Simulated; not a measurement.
# Pb4Te2O10, r2SCAN: a self-consistent calculation at fixed positions

Program: an electronic-structure code (development build), plane waves with its own PAW datasets. The cell is strained, with displaced atoms. It was generated, and needn't be a real material.

## Input

Lengths are in Å, energies in eV and positions fractional. Keys for the starting density, mixing and convergence are left out.

```yaml
crystal:
  lattice:
    - [0.15826, 5.527476, 0.073296]
    - [6.458598, -2.582337, -0.146776]
    - [-2.177702, 2.618045, -6.286709]
  atoms:
    - { symbol: Pb, position: [0.298188, 0.392612, 0.802964] }
    - { symbol: Pb, position: [0.294021, 0.89138, 0.308695] }
    - { symbol: Pb, position: [0.62027, 0.038537, 0.806655] }
    - { symbol: Pb, position: [0.621914, 0.540794, 0.300876] }
    - { symbol: Te, position: [0.954813, 0.713383, 0.818603] }
    - { symbol: Te, position: [0.947741, 0.203847, 0.312842] }
    - { symbol: O, position: [0.688879, 0.511441, 0.953194] }
    - { symbol: O, position: [0.868827, 0.008071, 0.440423] }
    - { symbol: O, position: [0.263729, 0.914957, 0.6893] }
    - { symbol: O, position: [0.971076, 0.412291, 0.176807] }
    - { symbol: O, position: [0.085498, 0.475628, 0.549871] }
    - { symbol: O, position: [0.842903, 0.983748, 0.051505] }
    - { symbol: O, position: [0.591559, 0.226016, 0.429659] }
    - { symbol: O, position: [0.192318, 0.734249, 0.94609] }
    - { symbol: O, position: [0.296121, 0.204945, 0.180505] }
    - { symbol: O, position: [0.750076, 0.706224, 0.675435] }
kpoints:
  mp_grid: { grid: [4, 3, 3], shift: [0.5, 0.0, 0.5] }
magnetization:
  spin_polarized: false
scf:
  occupations: { method: gaussian, width: 0.0144 }
  lower_state_search: "off"
hamiltonian:
  pseudopotentials: { kind: paw }
  xc: r2scan
basis:
  ecutwfc: 500
```

## Result

- Free energy: -67350.9626 eV per cell, -4209.4352 eV per atom (its zero depends on the PAW datasets)
- Energy extrapolated to zero smearing: -67350.9626 eV per cell
- Valence electrons: 148
- k-points at the start of the run: 18
- Spin: not polarised

Electrons near each atom are the smooth valence density's integral over a sphere (radii in Å: Pb 1.40, Te 1.40, O 0.95). The spheres may overlap, only waves up to 11 Å⁻¹ are summed, and the values aren't ionic charges.

| Atom | Electrons |
|---|---|
| Pb 1 | 11.80 |
| Pb 2 | 11.81 |
| Pb 3 | 11.92 |
| Pb 4 | 11.95 |
| Te 5 | 15.55 |
| Te 6 | 15.45 |
| O 7 | 5.74 |
| O 8 | 5.84 |
| O 9 | 5.73 |
| O 10 | 5.73 |
| O 11 | 5.72 |
| O 12 | 5.77 |
| O 13 | 5.78 |
| O 14 | 5.86 |
| O 15 | 5.79 |
| O 16 | 5.87 |

Long-wave Fourier components of the smooth valence density, as the integral over the cell of the density times exp(-iG·r), in electrons:

| h k l | d, Å | Re | Im |
|---|---|---|---|
| 0 0 1 | 6.359 | 1.02 | -1.15 |
| 0 1 0 | 6.190 | 1.16 | 0.21 |
| 0 1 -1 | 5.374 | 18.1 | 12.0 |
| 1 0 0 | 5.038 | 12.3 | 6.28 |
| 1 -1 1 | 4.791 | 11.5 | -6.96 |
| 1 0 1 | 4.515 | 3.38 | -3.95 |
| 1 -1 0 | 4.467 | -1.90 | -5.40 |
| 0 1 1 | 3.862 | -26.0 | 4.39 |
| 1 0 -1 | 3.553 | -0.96 | 1.55 |
| 1 1 0 | 3.516 | -0.93 | 3.12 |
| 1 -1 2 | 3.401 | -0.03 | 1.35 |
| 1 -2 1 | 3.329 | 1.45 | 1.26 |
| 0 1 -2 | 3.286 | -0.44 | -1.24 |
| 0 2 -1 | 3.216 | 1.77 | 0.09 |

This state isn't known to be the ground state.
